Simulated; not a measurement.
# Te4Ge2S4, PBE: a self-consistent calculation at fixed positions

Program: an electronic-structure code (development build), plane waves with its own PAW datasets. The cell is a known structure type with other elements put in, then strained and with its atoms displaced. It was generated, and needn't be a real material.

## Input

Lengths are in Å, energies in eV and positions fractional. Keys for the starting density, mixing and convergence are left out.

```yaml
crystal:
  lattice:
    - [-0.020177, 3.952078, 0.018047]
    - [5.498831, -2.003432, -0.002777]
    - [-0.071375, 1.924785, -11.439904]
  atoms:
    - { symbol: Te, position: [0.963648, 0.740578, 0.819929] }
    - { symbol: Te, position: [0.051641, 0.261188, 0.174915] }
    - { symbol: Te, position: [0.803575, 0.225324, 0.60318] }
    - { symbol: Te, position: [0.176924, 0.756284, 0.398521] }
    - { symbol: Ge, position: [0.401526, 0.780321, 0.980718] }
    - { symbol: Ge, position: [0.611689, 0.233913, 0.025971] }
    - { symbol: S, position: [0.1898, 0.194676, 0.766516] }
    - { symbol: S, position: [0.790262, 0.81737, 0.234155] }
    - { symbol: S, position: [0.616647, 0.784641, 0.589911] }
    - { symbol: S, position: [0.416157, 0.218087, 0.404932] }
kpoints:
  mp_grid: { grid: [5, 4, 2], shift: [0.5, 0.0, 0.5] }
magnetization:
  spin_polarized: false
scf:
  occupations: { method: fermi_dirac }
  lower_state_search: "off"
hamiltonian:
  pseudopotentials: { kind: paw }
  xc: pbe
basis:
  ecutwfc: 420
```

## Result

- Free energy: -40115.7326 eV per cell, -4011.5733 eV per atom (its zero depends on the PAW datasets)
- Energy extrapolated to zero smearing: -40115.6500 eV per cell
- Valence electrons: 116
- k-points at the start of the run: 20
- Spin: not polarised

Electrons near each atom are the smooth valence density's integral over a sphere (radii in Å: Te 1.40, Ge 1.40, S 1.32). The spheres may overlap, only waves up to 11 Å⁻¹ are summed, and the values aren't ionic charges.

| Atom | Electrons |
|---|---|
| Te 1 | 14.04 |
| Te 2 | 14.10 |
| Te 3 | 13.91 |
| Te 4 | 13.87 |
| Ge 5 | 12.76 |
| Ge 6 | 12.86 |
| S 7 | 5.17 |
| S 8 | 5.18 |
| S 9 | 5.21 |
| S 10 | 5.15 |

Long-wave Fourier components of the smooth valence density, as its integral over the cell times exp(-iG·r), in electrons:

| h k l | d, Å | Re | Im |
|---|---|---|---|
| 0 0 1 | 11.448 | 7.50 | -0.38 |
| 0 0 2 | 5.724 | 9.24 | -1.40 |
| 0 1 0 | 5.488 | 9.79 | -0.17 |
| 0 1 -1 | 4.962 | 7.19 | -1.50 |
| 0 1 1 | 4.936 | -8.24 | 0.07 |
| 0 1 -2 | 3.975 | 40.0 | 1.13 |
| 0 1 2 | 3.949 | -34.9 | -0.97 |
| 0 0 3 | 3.816 | 4.79 | -2.38 |
| 1 -1 0 | 3.685 | -20.3 | 0.12 |
| 1 -1 1 | 3.678 | 8.22 | 0.28 |
| 1 0 0 | 3.665 | 9.00 | 0.91 |
| 1 0 1 | 3.652 | -20.4 | -0.02 |
| 1 -1 -1 | 3.360 | -7.43 | 0.70 |
| 1 0 -1 | 3.348 | 1.20 | -1.23 |

This state isn't known to be the ground state.
